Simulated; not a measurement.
# Ca2Cr2O8, PBE: a self-consistent calculation at fixed positions

Program: an electronic-structure code (development build), plane waves with its own PAW datasets. The cell is a known structure type with other elements put in, at an estimated volume. It was generated, and needn't be a real material.

## Input

Lengths are in Å, energies in eV and positions fractional. Keys for the starting density, mixing and convergence are left out.

```yaml
crystal:
  lattice:
    - [-3.506307, 3.506307, 3.081823]
    - [3.506307, -3.506307, 3.081823]
    - [3.506307, 3.506307, -3.081823]
  atoms:
    - { symbol: Ca, position: [0.0, 0.0, 0.0] }
    - { symbol: Ca, position: [0.75, 0.25, 0.5] }
    - { symbol: Cr, position: [0.5, 0.5, 0.0] }
    - { symbol: Cr, position: [0.25, 0.75, 0.5] }
    - { symbol: O, position: [0.514, 0.332, 0.182] }
    - { symbol: O, position: [0.082, 0.4, 0.318] }
    - { symbol: O, position: [0.15, 0.332, 0.818] }
    - { symbol: O, position: [0.082, 0.764, 0.682] }
    - { symbol: O, position: [0.236, 0.918, 0.318] }
    - { symbol: O, position: [0.668, 0.486, 0.818] }
    - { symbol: O, position: [0.6, 0.918, 0.682] }
    - { symbol: O, position: [0.668, 0.85, 0.182] }
kpoints:
  mp_grid: { grid: [4, 4, 4], shift: [0.5, 0.5, 0.5] }
magnetization:
  spin_polarized: false
scf:
  occupations: { method: cold, width: 0.0377 }
  lower_state_search: "off"
hamiltonian:
  pseudopotentials: { kind: paw }
  xc: pbe
basis:
  ecutwfc: 420
```

## Result

- Free energy: -14937.2454 eV per cell, -1244.7704 eV per atom (its zero depends on the PAW datasets)
- Energy extrapolated to zero smearing: -14937.2454 eV per cell
- Valence electrons: 96
- k-points at the start of the run: 11
- Spin: not polarised

Electrons near each atom are the smooth valence density's integral over a sphere (radii in Å: Ca 1.40, Cr 1.40, O 0.95). The spheres may overlap, only waves up to 11 Å⁻¹ are summed, and the values aren't ionic charges.

| Atom | Electrons |
|---|---|
| Ca 1 | 8.70 |
| Ca 2 | 8.70 |
| Cr 3 | 16.92 |
| Cr 4 | 16.92 |
| O 5 | 5.73 |
| O 6 | 5.73 |
| O 7 | 5.73 |
| O 8 | 5.73 |
| O 9 | 5.73 |
| O 10 | 5.73 |
| O 11 | 5.73 |
| O 12 | 5.73 |

Long-wave Fourier components of the smooth valence density, as its integral over the cell times exp(-iG·r), in electrons:

| h k l | d, Å | Re | Im |
|---|---|---|---|
| 0 1 0 | 4.630 | -5.87 | 5.87 |
| 0 1 -1 | 4.630 | -5.87 | -5.87 |
| 1 0 0 | 4.630 | -5.87 | -5.87 |
| 1 0 -1 | 4.630 | -5.87 | 5.87 |
| 1 -1 1 | 3.506 | 39.4 | 0.00 |
| 1 -1 -1 | 3.506 | 39.4 | 0.00 |
| 0 1 1 | 2.795 | -10.3 | -10.3 |
| 0 1 -2 | 2.795 | -10.3 | 10.3 |
| 1 0 1 | 2.795 | -10.3 | 10.3 |
| 1 0 -2 | 2.795 | -10.3 | -10.3 |
| 1 -2 0 | 2.795 | -10.3 | 10.3 |
| 1 -2 1 | 2.795 | -10.3 | -10.3 |
| 2 -1 0 | 2.795 | -10.3 | 10.3 |
| 2 -1 -1 | 2.795 | -10.3 | -10.3 |

This state isn't known to be the ground state.
